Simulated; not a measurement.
# Cs4Ge2As4, PBEsol: a self-consistent calculation at fixed positions

Program: an electronic-structure code (development build), plane waves with its own PAW datasets. The cell is a known structure type with other elements put in, at an estimated volume, with no exact symmetry. It was generated, and needn't be a real material.

## Input

Lengths are in Å, energies in eV and positions fractional. Keys for the starting density, mixing and convergence are left out.

```yaml
crystal:
  lattice:
    - [-0.03985359, 0.0087106, 6.87085348]
    - [7.17684924, -3.82898991, 3.38857678]
    - [7.19482735, 3.78752759, -3.47258826]
  atoms:
    - { symbol: Cs, position: [0.346315, 0.010739, 0.698731] }
    - { symbol: Cs, position: [0.661327, 0.997573, 0.313474] }
    - { symbol: Cs, position: [0.155435, 0.702602, 0.018678] }
    - { symbol: Cs, position: [0.834626, 0.312233, 0.982077] }
    - { symbol: Ge, position: [0.252334, 0.514573, 0.49029] }
    - { symbol: Ge, position: [0.75814, 0.504107, 0.497979] }
    - { symbol: As, position: [0.336469, 0.773749, 0.42783] }
    - { symbol: As, position: [0.671477, 0.236261, 0.566916] }
    - { symbol: As, position: [0.15437, 0.431906, 0.779906] }
    - { symbol: As, position: [0.831824, 0.572038, 0.233539] }
kpoints:
  mp_grid: { grid: [4, 3, 3], shift: [0.0, 0.5, 0.5] }
magnetization:
  spin_polarized: false
scf:
  occupations: { method: fermi_dirac }
  lower_state_search: "off"
hamiltonian:
  pseudopotentials: { kind: paw }
  xc: pbesol
basis:
  ecutwfc: 420
```

## Result

- Free energy: -50105.9519 eV per cell, -5010.5952 eV per atom (its zero depends on the PAW datasets)
- Energy extrapolated to zero smearing: -50105.9406 eV per cell
- Valence electrons: 124
- k-points at the start of the run: 19
- Spin: not polarised

Electrons near each atom are the smooth valence density's integral over a sphere (radii in Å: Cs 1.40, Ge 1.40, As 1.40). The spheres may overlap, only waves up to 11 Å⁻¹ are summed, and the values aren't ionic charges.

| Atom | Electrons |
|---|---|
| Cs 1 | 6.68 |
| Cs 2 | 6.69 |
| Cs 3 | 6.70 |
| Cs 4 | 6.70 |
| Ge 5 | 12.76 |
| Ge 6 | 12.86 |
| As 7 | 13.99 |
| As 8 | 13.97 |
| As 9 | 13.91 |
| As 10 | 13.99 |

Long-wave Fourier components of the smooth valence density, as its integral over the cell times exp(-iG·r), in electrons:

| h k l | d, Å | Re | Im |
|---|---|---|---|
| 0 1 1 | 7.185 | 35.0 | -0.71 |
| 0 1 0 | 6.752 | -38.0 | 1.54 |
| 0 0 1 | 6.720 | -37.6 | -1.34 |
| 1 0 -1 | 6.227 | 2.19 | -2.56 |
| 1 1 0 | 6.171 | -0.20 | -1.69 |
| 1 0 0 | 5.111 | 1.13 | 1.23 |
| 1 1 -1 | 5.098 | -2.94 | 1.79 |
| 1 -1 -1 | 4.189 | 24.7 | 1.12 |
| 1 0 -2 | 4.167 | -26.0 | -0.13 |
| 1 2 0 | 4.148 | 24.1 | 0.17 |
| 1 1 1 | 4.140 | -23.1 | 0.13 |
| 0 2 1 | 4.067 | -25.0 | 2.75 |
| 0 1 2 | 4.046 | -23.1 | -1.83 |
| 1 -1 -2 | 3.951 | 2.76 | 1.50 |

This state isn't known to be the ground state.
